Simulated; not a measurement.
# N2Bi4, a composed functional: a self-consistent calculation at fixed positions

Program: an electronic-structure code (development build), plane waves with its own PAW datasets. The cell is a known structure type with other elements put in, at an estimated volume. It was generated, and needn't be a real material.

## Input

Lengths are in Å, energies in eV and positions fractional. Keys for the starting density, mixing and convergence are left out.

```yaml
crystal:
  lattice:
    - [-3.11145, 3.11145, 2.661622]
    - [3.11145, -3.11145, 2.661622]
    - [3.11145, 3.11145, -2.661622]
  atoms:
    - { symbol: "N", position: [0.25, 0.25, 0.0] }
    - { symbol: "N", position: [0.75, 0.75, 0.0] }
    - { symbol: Bi, position: [0.6529, 0.1529, 0.8058] }
    - { symbol: Bi, position: [0.1529, 0.3471, 0.5] }
    - { symbol: Bi, position: [0.3471, 0.8471, 0.1942] }
    - { symbol: Bi, position: [0.8471, 0.6529, 0.5] }
kpoints:
  mp_grid: { grid: [3, 3, 2], shift: [0, 0, 0] }
magnetization:
  spin_polarized: false
scf:
  occupations: { method: fermi_dirac, width: 0.0281 }
hamiltonian:
  pseudopotentials: { kind: paw }
  xc: { preset: r2scan0, exx: 0.16 }
basis:
  ecutwfc: 500
```

## Result

The hybrid ran on the mesh above. Its free energy and density were then corrected to a 5×5×4 mesh, by adding the change that an r2SCAN run showed between the two meshes.

- Free energy: -50395.7067 eV per cell, -8399.2844 eV per atom (its zero depends on the PAW datasets)
- Valence electrons: 70
- k-points at the start of the run: 8
- Spin: not polarised

Electrons near each atom are the smooth valence density's integral over a sphere (radii in Å: N 1.02, Bi 1.40). The spheres may overlap, only waves up to 11 Å⁻¹ are summed, and the values aren't ionic charges.

| Atom | Electrons |
|---|---|
| N 1 | 4.56 |
| N 2 | 4.56 |
| Bi 3 | 12.94 |
| Bi 4 | 12.94 |
| Bi 5 | 12.94 |
| Bi 6 | 12.94 |

Long-wave Fourier components of the smooth valence density, as its integral over the cell times exp(-iG·r), in electrons:

| h k l | d, Å | Re | Im |
|---|---|---|---|
| 0 0 1 | 4.400 | -5.60 | 0.00 |
| 1 -1 0 | 4.400 | -5.63 | 0.00 |
| 1 -1 1 | 3.111 | -4.13 | 0.00 |
| 1 -1 -1 | 3.111 | -4.13 | 0.00 |
| 1 1 -1 | 2.662 | 21.3 | 0.00 |
| 0 1 1 | 2.466 | 19.0 | 0.00 |
| 0 1 -2 | 2.466 | -19.0 | 0.00 |
| 1 0 1 | 2.466 | -19.0 | 0.00 |
| 1 0 -2 | 2.466 | 19.0 | 0.00 |
| 1 -2 0 | 2.466 | -19.0 | 0.00 |
| 1 -2 1 | 2.466 | 19.0 | 0.00 |
| 2 -1 0 | 2.466 | 19.0 | 0.00 |
| 2 -1 -1 | 2.466 | -19.0 | 0.00 |
| 0 2 -1 | 2.277 | -12.2 | 0.00 |

This state isn't known to be the ground state.
